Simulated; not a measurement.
# Zn2Te2N4H8, a composed functional: a self-consistent calculation at fixed positions

Program: an electronic-structure code (development build), plane waves with its own PAW datasets. The cell is disordered. It was generated, and needn't be a real material.

## Input

Lengths are in Å, energies in eV and positions fractional. Keys for the starting density, mixing and convergence are left out.

```yaml
crystal:
  lattice:
    - [6.859492, -1.472623, -0.9866]
    - [0.257671, 5.406764, 2.218916]
    - [0.104963, -0.595663, 5.891485]
  atoms:
    - { symbol: Zn, position: [0.687898, 0.358754, 0.26824] }
    - { symbol: Zn, position: [0.016244, 0.064518, 0.283522] }
    - { symbol: Te, position: [0.643936, 0.84954, 0.716842] }
    - { symbol: Te, position: [0.900306, 0.406082, 0.776008] }
    - { symbol: "N", position: [0.052544, 0.616729, 0.313136] }
    - { symbol: "N", position: [0.129793, 0.919854, 0.830391] }
    - { symbol: H, position: [0.524639, 0.452123, 0.575153] }
    - { symbol: H, position: [0.305454, 0.878594, 0.337266] }
    - { symbol: H, position: [0.747007, 0.795309, 0.154041] }
    - { symbol: H, position: [0.176109, 0.48275, 0.085491] }
    - { symbol: "N", position: [0.521518, 0.966924, 0.115291] }
    - { symbol: "N", position: [0.363589, 0.13313, 0.515791] }
    - { symbol: H, position: [0.207496, 0.378153, 0.440433] }
    - { symbol: H, position: [0.235156, 0.299708, 0.907691] }
    - { symbol: H, position: [0.483425, 0.626427, 0.305372] }
    - { symbol: H, position: [0.515444, 0.202696, 0.799828] }
kpoints:
  mp_grid: { grid: [3, 3, 3], shift: [0.0, 0.0, 0.0] }
magnetization:
  spin_polarized: false
scf:
  occupations: { method: fermi_dirac }
  lower_state_search: "off"
hamiltonian:
  pseudopotentials: { kind: paw }
  xc: { exchange: { rpw86: 0.77, b88: 0.23 }, correlation: pbe }
basis:
  ecutwfc: 420
```

## Result

- Free energy: -22386.5428 eV per cell, -1399.1589 eV per atom (its zero depends on the PAW datasets)
- Energy extrapolated to zero smearing: -22386.3839 eV per cell
- Valence electrons: 84
- k-points at the start of the run: 14
- Spin: not polarised

Electrons near each atom are the smooth valence density's integral over a sphere (radii in Å: Zn 1.40, Te 1.40, N 1.02, H 0.66). The spheres may overlap, only waves up to 11 Å⁻¹ are summed, and the values aren't ionic charges.

| Atom | Electrons |
|---|---|
| Zn 1 | 10.74 |
| Zn 2 | 10.71 |
| Te 3 | 13.74 |
| Te 4 | 13.75 |
| N 5 | 4.21 |
| N 6 | 4.09 |
| H 7 | 0.47 |
| H 8 | 0.41 |
| H 9 | 0.46 |
| H 10 | 0.43 |
| N 11 | 4.19 |
| N 12 | 4.22 |
| H 13 | 0.43 |
| H 14 | 0.45 |
| H 15 | 0.45 |
| H 16 | 0.44 |

Long-wave Fourier components of the smooth valence density, as its integral over the cell times exp(-iG·r), in electrons:

| h k l | d, Å | Re | Im |
|---|---|---|---|
| 1 0 0 | 6.931 | 7.13 | 18.2 |
| 0 0 1 | 5.671 | -4.69 | 1.36 |
| 0 1 0 | 5.513 | 5.69 | -6.63 |
| 1 -1 0 | 4.757 | -8.78 | -1.72 |
| 0 1 1 | 4.632 | -10.9 | 0.05 |
| 1 0 -1 | 4.490 | 8.47 | 3.65 |
| 1 0 1 | 4.294 | -4.28 | -1.40 |
| 1 -1 -1 | 4.242 | 5.83 | 8.13 |
| 1 1 0 | 3.977 | -4.92 | -15.5 |
| 1 1 1 | 3.552 | 6.56 | -24.7 |
| 0 1 -1 | 3.505 | 8.77 | 3.46 |
| 2 0 0 | 3.466 | 7.93 | -12.3 |
| 1 -1 1 | 3.245 | -14.6 | -3.24 |
| 2 -1 0 | 3.209 | -4.41 | -10.4 |

This state isn't known to be the ground state.
